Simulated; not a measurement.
# C2Br4, HSE06: a self-consistent calculation at fixed positions

Program: an electronic-structure code (development build), plane waves with its own PAW datasets. The cell is a known structure type with other elements put in, at an estimated volume. It was generated, and needn't be a real material.

## Input

Lengths are in Å, energies in eV and positions fractional. Keys for the starting density, mixing and convergence are left out.

```yaml
crystal:
  lattice:
    - [6.654673, 0.0, 0.0]
    - [0.0, 5.987296, 0.0]
    - [0.0, 0.0, 3.497699]
  atoms:
    - { symbol: C, position: [0.0, 0.0, 0.0] }
    - { symbol: C, position: [0.5, 0.5, 0.5] }
    - { symbol: Br, position: [0.359, 0.27, 0.0] }
    - { symbol: Br, position: [0.641, 0.73, 0.0] }
    - { symbol: Br, position: [0.859, 0.23, 0.5] }
    - { symbol: Br, position: [0.141, 0.77, 0.5] }
kpoints:
  mp_grid: { grid: [2, 2, 3], shift: [0, 0, 0] }
magnetization:
  spin_polarized: false
scf:
  occupations: { method: fermi_dirac }
hamiltonian:
  pseudopotentials: { kind: paw }
  xc: hse06
basis:
  ecutwfc: 420
```

## Result

The hybrid ran on the mesh above. Its free energy and density were then corrected to a 3×3×5 mesh, by adding the change that a PBE run showed between the two meshes.

- Free energy: -11630.8533 eV per cell, -1938.4755 eV per atom (its zero depends on the PAW datasets)
- Valence electrons: 36
- k-points at the start of the run: 8
- Spin: not polarised

Electrons near each atom are the smooth valence density's integral over a sphere (radii in Å: C 1.06, Br 1.40). The spheres may overlap, only waves up to 11 Å⁻¹ are summed, and the values aren't ionic charges.

| Atom | Electrons |
|---|---|
| C 1 | 2.93 |
| C 2 | 2.93 |
| Br 3 | 5.95 |
| Br 4 | 5.95 |
| Br 5 | 5.95 |
| Br 6 | 5.95 |

Long-wave Fourier components of the smooth valence density, as its integral over the cell times exp(-iG·r), in electrons:

| h k l | d, Å | Re | Im |
|---|---|---|---|
| 1 1 0 | 4.451 | 7.11 | 0.00 |
| 1 -1 0 | 4.451 | 7.11 | 0.00 |
| 2 0 0 | 3.327 | 1.96 | 0.00 |
| 1 0 1 | 3.096 | -3.33 | 0.00 |
| 1 0 -1 | 3.096 | -3.33 | 0.00 |
| 0 1 1 | 3.020 | 2.63 | 0.00 |
| 0 1 -1 | 3.020 | 2.63 | 0.00 |
| 0 2 0 | 2.994 | -6.70 | 0.00 |
| 2 1 0 | 2.908 | 10.2 | 0.00 |
| 2 -1 0 | 2.908 | -10.2 | 0.00 |
| 1 1 1 | 2.750 | -7.20 | 0.00 |
| 1 1 -1 | 2.750 | -7.20 | 0.00 |
| 1 -1 1 | 2.750 | 7.20 | 0.00 |
| 1 -1 -1 | 2.750 | 7.20 | 0.00 |

This state isn't known to be the ground state.
